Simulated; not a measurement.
# B2N2, PBEsol: a self-consistent calculation at fixed positions

Program: an electronic-structure code (development build), plane waves with its own PAW datasets. The cell is strained, with displaced atoms. It was generated, and needn't be a real material.

## Input

Lengths are in Å, energies in eV and positions fractional. Keys for the starting density, mixing and convergence are left out.

```yaml
crystal:
  lattice:
    - [1.313099, 2.235176, 0.003946]
    - [-1.238827, 2.192295, -0.003551]
    - [0.019477, 0.000592, 6.796991]
  atoms:
    - { symbol: B, position: [0.016739, 0.040489, 0.505816] }
    - { symbol: B, position: [0.285893, 0.377509, 0.000965] }
    - { symbol: "N", position: [0.001349, 0.058889, 0.994083] }
    - { symbol: "N", position: [0.387608, 0.308829, 0.468459] }
kpoints:
  mp_grid: { grid: [8, 8, 3], shift: [0.5, 0.0, 0.0] }
magnetization:
  spin_polarized: false
scf:
  occupations: { method: fermi_dirac }
  lower_state_search: "off"
hamiltonian:
  pseudopotentials: { kind: paw }
  xc: pbesol
basis:
  ecutwfc: 420
```

## Result

- Free energy: -1066.3085 eV per cell, -266.5771 eV per atom (its zero depends on the PAW datasets)
- Energy extrapolated to zero smearing: -1066.3085 eV per cell
- Valence electrons: 16
- k-points at the start of the run: 96
- Spin: not polarised

Electrons near each atom are the smooth valence density's integral over a sphere (radii in Å: B 1.15, N 1.02). The spheres may overlap, only waves up to 11 Å⁻¹ are summed, and the values aren't ionic charges.

| Atom | Electrons |
|---|---|
| B 1 | 4.10 |
| B 2 | 4.32 |
| N 3 | 5.44 |
| N 4 | 5.36 |

Long-wave Fourier components of the smooth valence density, as its integral over the cell times exp(-iG·r), in electrons:

| h k l | d, Å | Re | Im |
|---|---|---|---|
| 0 0 1 | 6.797 | 0.09 | -0.69 |
| 0 0 2 | 3.398 | 10.2 | 1.64 |
| 0 0 3 | 2.266 | 0.43 | -1.07 |
| 1 0 0 | 2.243 | 1.14 | -2.45 |
| 1 1 0 | 2.213 | 1.76 | 1.72 |
| 0 1 0 | 2.179 | 1.58 | -3.78 |
| 1 0 1 | 2.133 | 3.18 | 1.37 |
| 1 0 -1 | 2.127 | 3.75 | 0.51 |
| 1 1 1 | 2.104 | 2.54 | -2.16 |
| 1 1 -1 | 2.104 | 1.65 | -2.60 |
| 0 1 -1 | 2.078 | 2.38 | 0.76 |
| 0 1 1 | 2.072 | 1.63 | 1.22 |
| 1 0 2 | 1.876 | 1.37 | -2.03 |
| 1 0 -2 | 1.867 | 0.42 | -1.24 |

This state isn't known to be the ground state.
